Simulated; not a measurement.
# Pb2Ti2O6, r2SCAN: a self-consistent calculation at fixed positions

Program: an electronic-structure code (development build), plane waves with its own PAW datasets. The cell matches entry 2107532 of the Crystallography Open Database, at 0.970 times its volume per atom.

## Input

Lengths are in Å, energies in eV and positions fractional. Keys for the starting density, mixing and convergence are left out.

```yaml
crystal:
  lattice:
    - [7.85521955, 0.0, 0.0]
    - [0.0, 3.92760978, 0.0]
    - [0.0, 0.0, 3.92760978]
  atoms:
    - { symbol: Pb, position: [0.0, 0.0, 0.0] }
    - { symbol: Pb, position: [0.5, 0.0, 0.0] }
    - { symbol: Ti, position: [0.25, 0.5, 0.5] }
    - { symbol: Ti, position: [0.75, 0.5, 0.5] }
    - { symbol: O, position: [0.0, 0.5, 0.5] }
    - { symbol: O, position: [0.5, 0.5, 0.5] }
    - { symbol: O, position: [0.25, 0.0, 0.5] }
    - { symbol: O, position: [0.75, 0.0, 0.5] }
    - { symbol: O, position: [0.25, 0.5, 0.0] }
    - { symbol: O, position: [0.75, 0.5, 0.0] }
kpoints:
  mp_grid: { grid: [3, 5, 5], shift: [0.5, 0.0, 0.0] }
magnetization:
  spin_polarized: true
scf:
  occupations: { method: fermi_dirac, width: 0.1032 }
hamiltonian:
  pseudopotentials: { kind: paw }
  xc: r2scan
basis:
  ecutwfc: 500
```

## Result

- Free energy: -32271.5202 eV per cell, -3227.1520 eV per atom (its zero depends on the PAW datasets)
- Energy extrapolated to zero smearing: -32271.5202 eV per cell
- Valence electrons: 88
- k-points at the start of the run: 12
- Spin: collinear, with every site's spin moment under 0.01 μB

Electrons near each atom are the smooth valence density's integral over a sphere (radii in Å: Pb 1.40, Ti 1.40, O 0.95). The spheres may overlap, only waves up to 11 Å⁻¹ are summed, and the values aren't ionic charges.

| Atom | Electrons |
|---|---|
| Pb 1 | 11.78 |
| Pb 2 | 11.78 |
| Ti 3 | 11.89 |
| Ti 4 | 11.89 |
| O 5 | 5.74 |
| O 6 | 5.74 |
| O 7 | 5.74 |
| O 8 | 5.74 |
| O 9 | 5.74 |
| O 10 | 5.74 |

Long-wave Fourier components of the smooth valence density, as its integral over the cell times exp(-iG·r), in electrons:

| h k l | d, Å | Re | Im |
|---|---|---|---|
| 0 0 1 | 3.928 | -8.70 | 0.00 |
| 0 1 0 | 3.928 | -8.70 | 0.00 |
| 2 0 0 | 3.928 | -8.70 | 0.00 |
| 0 1 1 | 2.777 | 18.5 | 0.00 |
| 0 1 -1 | 2.777 | 18.5 | 0.00 |
| 2 0 1 | 2.777 | 18.5 | 0.00 |
| 2 0 -1 | 2.777 | 18.5 | 0.00 |
| 2 1 0 | 2.777 | 18.5 | 0.00 |
| 2 -1 0 | 2.777 | 18.5 | 0.00 |
| 2 1 1 | 2.268 | 21.0 | 0.00 |
| 2 1 -1 | 2.268 | 21.0 | 0.00 |
| 2 -1 1 | 2.268 | 21.0 | 0.00 |
| 2 -1 -1 | 2.268 | 21.0 | 0.00 |
| 0 0 2 | 1.964 | 35.5 | 0.00 |

This state isn't known to be the ground state.
